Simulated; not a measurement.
# LiBC4N4, r2SCAN: a self-consistent calculation at fixed positions

Program: an electronic-structure code (development build), plane waves with its own PAW datasets. The cell is strained, with displaced atoms. It was generated, and needn't be a real material.

## Input

Lengths are in Å, energies in eV and positions fractional. Keys for the starting density, mixing and convergence are left out.

```yaml
crystal:
  lattice:
    - [5.440641, 0.082021, -0.08542]
    - [0.082021, 5.508045, 0.037776]
    - [-0.08542, 0.037776, 5.769498]
  atoms:
    - { symbol: Li, position: [0.502652, 0.496973, 0.505657] }
    - { symbol: B, position: [0.984123, 0.000885, 0.00266] }
    - { symbol: C, position: [0.828777, 0.153915, 0.156667] }
    - { symbol: C, position: [0.147865, 0.168206, 0.83993] }
    - { symbol: C, position: [0.174758, 0.842767, 0.176451] }
    - { symbol: C, position: [0.816025, 0.845884, 0.848776] }
    - { symbol: "N", position: [0.718827, 0.288627, 0.295042] }
    - { symbol: "N", position: [0.31025, 0.287302, 0.7111] }
    - { symbol: "N", position: [0.297346, 0.71229, 0.31592] }
    - { symbol: "N", position: [0.678323, 0.693872, 0.716201] }
kpoints:
  mp_grid: { grid: [4, 3, 3], shift: [0.5, 0.5, 0.5] }
magnetization:
  spin_polarized: false
scf:
  occupations: { method: fermi_dirac }
  lower_state_search: "off"
hamiltonian:
  pseudopotentials: { kind: paw }
  xc: r2scan
basis:
  ecutwfc: 500
```

## Result

- Free energy: -2903.2387 eV per cell, -290.3239 eV per atom (its zero depends on the PAW datasets)
- Energy extrapolated to zero smearing: -2903.2387 eV per cell
- Valence electrons: 42
- k-points at the start of the run: 18
- Spin: not polarised

Electrons near each atom are the smooth valence density's integral over a sphere (radii in Å: Li 1.40, B 1.15, C 1.06, N 1.02). The spheres may overlap, only waves up to 11 Å⁻¹ are summed, and the values aren't ionic charges.

| Atom | Electrons |
|---|---|
| Li 1 | 3.63 |
| B 2 | 4.05 |
| C 3 | 4.49 |
| C 4 | 4.04 |
| C 5 | 4.38 |
| C 6 | 4.07 |
| N 7 | 5.05 |
| N 8 | 4.84 |
| N 9 | 5.10 |
| N 10 | 4.82 |

Long-wave Fourier components of the smooth valence density, as its integral over the cell times exp(-iG·r), in electrons:

| h k l | d, Å | Re | Im |
|---|---|---|---|
| 0 0 1 | 5.767 | 1.74 | 0.12 |
| 0 1 0 | 5.506 | 2.24 | -0.32 |
| 1 0 0 | 5.437 | 0.34 | 0.56 |
| 1 0 -1 | 4.018 | 8.24 | 2.63 |
| 0 1 1 | 4.011 | 8.63 | -1.35 |
| 0 1 -1 | 3.955 | 8.00 | 0.31 |
| 1 1 0 | 3.929 | 8.84 | -1.01 |
| 1 0 1 | 3.897 | 8.11 | -0.06 |
| 1 -1 0 | 3.811 | 7.41 | 1.19 |
| 1 1 -1 | 3.265 | -0.79 | 18.2 |
| 1 1 1 | 3.228 | -0.14 | -17.3 |
| 1 -1 -1 | 3.227 | 1.93 | -17.9 |
| 1 -1 1 | 3.135 | 1.25 | 18.7 |
| 0 0 2 | 2.884 | -11.0 | 1.32 |

This state isn't known to be the ground state.
